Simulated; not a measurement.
# SnNbRh, a composed functional: a self-consistent calculation at fixed positions

Program: an electronic-structure code (development build), plane waves with its own PAW datasets. The cell matches entry 1523921 of the Crystallography Open Database, at 0.974 times its volume per atom.

## Input

Lengths are in Å, energies in eV and positions fractional. Keys for the starting density, mixing and convergence are left out.

```yaml
crystal:
  lattice:
    - [0.0, 3.03920097, 3.03920097]
    - [3.03920097, 0.0, 3.03920097]
    - [3.03920097, 3.03920097, 0.0]
  atoms:
    - { symbol: Sn, position: [0.25, 0.25, 0.25] }
    - { symbol: Nb, position: [0.0, 0.0, 0.0], spin: 1.0 }
    - { symbol: Rh, position: [0.5, 0.5, 0.5], spin: 1.0 }
kpoints:
  mp_grid: { grid: [3, 3, 3], shift: [0, 0, 0] }
magnetization:
  spin_polarized: true
scf:
  occupations: { method: fermi_dirac }
hamiltonian:
  pseudopotentials: { kind: paw }
  xc: { preset: r2scan0, exx: 0.328 }
basis:
  ecutwfc: 500
```

## Result

The hybrid ran on the mesh above. Its free energy and density were then corrected to a 5×5×5 mesh, by adding the change that an r2SCAN run showed between the two meshes.

- Free energy: -17012.9993 eV per cell, -5670.9998 eV per atom (its zero depends on the PAW datasets)
- Valence electrons: 44
- Spin: collinear
- Total spin moment of the cell: about 0.2 μB

Electrons near each atom are the smooth valence density's integral over a sphere (radii in Å: Sn 1.40, Nb 1.40, Rh 1.40). The spheres may overlap, only waves up to 11 Å⁻¹ are summed, and the values aren't ionic charges. The spin moments are the program's own, from other spheres that don't overlap.

| Atom | Electrons | Spin moment, μB |
|---|---|---|
| Sn 1 | 12.94 | 0.00 |
| Nb 2 | 11.25 | 0.15 |
| Rh 3 | 16.48 | 0.08 |

Long-wave Fourier components of the smooth valence density, as its integral over the cell times exp(-iG·r), in electrons:

| h k l | d, Å | Re | Im |
|---|---|---|---|
| 0 0 1 | 3.509 | -4.32 | -9.21 |
| 0 1 0 | 3.509 | -4.32 | -9.21 |
| 1 0 0 | 3.509 | -4.32 | -9.21 |
| 1 1 1 | 3.509 | -4.32 | 9.21 |
| 0 1 1 | 3.039 | 9.31 | 0.00 |
| 1 0 1 | 3.039 | 9.35 | 0.00 |
| 1 1 0 | 3.039 | 9.31 | 0.00 |
| 0 1 -1 | 2.149 | 17.3 | 0.00 |
| 1 0 -1 | 2.149 | 17.3 | 0.00 |
| 1 1 2 | 2.149 | 17.3 | 0.00 |
| 1 2 1 | 2.149 | 17.3 | 0.00 |
| 1 -1 0 | 2.149 | 17.3 | 0.00 |
| 2 1 1 | 2.149 | 17.3 | 0.00 |
| 0 1 2 | 1.833 | -2.61 | 4.52 |

This state isn't known to be the ground state.
